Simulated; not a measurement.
# AuBe, a composed functional: a self-consistent calculation at fixed positions

Program: an electronic-structure code (development build), plane waves with its own PAW datasets. The cell is a crystal's, with a point defect. It was generated, and needn't be a real material.

## Input

Lengths are in Å, energies in eV and positions fractional. Keys for the starting density, mixing and convergence are left out.

```yaml
crystal:
  lattice:
    - [2.963759, 0.036313, 0.005357]
    - [0.036313, 2.907173, -0.019187]
    - [0.005357, -0.019187, 2.94714]
  atoms:
    - { symbol: Au, position: [0.007087, 0.017338, 0.967884] }
    - { symbol: Be, position: [0.473361, 0.52445, 0.517484] }
kpoints:
  mp_grid: { grid: [6, 6, 6], shift: [0.0, 0.0, 0.0] }
magnetization:
  spin_polarized: false
scf:
  occupations: { method: tetrahedron }
  lower_state_search: "off"
hamiltonian:
  pseudopotentials: { kind: paw }
  xc: { exchange: { pbe: 0.49, slater: 0.51 }, correlation: pbesol }
basis:
  ecutwfc: 420
```

## Result

- Free energy: -13062.3964 eV per cell, -6531.1982 eV per atom (its zero depends on the PAW datasets)
- Valence electrons: 21
- k-points at the start of the run: 112
- Spin: not polarised

Electrons near each atom are the smooth valence density's integral over a sphere (radii in Å: Au 1.40, Be 1.31). The spheres may overlap, only waves up to 11 Å⁻¹ are summed, and the values aren't ionic charges.

| Atom | Electrons |
|---|---|
| Au 1 | 18.06 |
| Be 2 | 2.00 |

Long-wave Fourier components of the smooth valence density, as its integral over the cell times exp(-iG·r), in electrons:

| h k l | d, Å | Re | Im |
|---|---|---|---|
| 1 0 0 | 2.963 | 11.0 | -0.63 |
| 0 0 1 | 2.947 | 10.8 | 2.40 |
| 0 1 0 | 2.906 | 10.8 | -1.15 |
| 1 1 0 | 2.101 | 7.54 | -1.15 |
| 1 0 1 | 2.094 | 7.49 | 1.18 |
| 1 0 -1 | 2.085 | 7.30 | -1.80 |
| 0 1 -1 | 2.083 | 7.16 | -2.28 |
| 0 1 1 | 2.056 | 7.31 | 0.66 |
| 1 -1 0 | 2.050 | 7.29 | 0.49 |
| 1 1 -1 | 1.716 | 4.95 | -1.82 |
| 1 1 1 | 1.705 | 5.20 | 0.25 |
| 1 -1 1 | 1.692 | 4.94 | 1.34 |
| 1 -1 -1 | 1.673 | 4.95 | -0.66 |
| 2 0 0 | 1.482 | 3.57 | -0.33 |

This state isn't known to be the ground state.
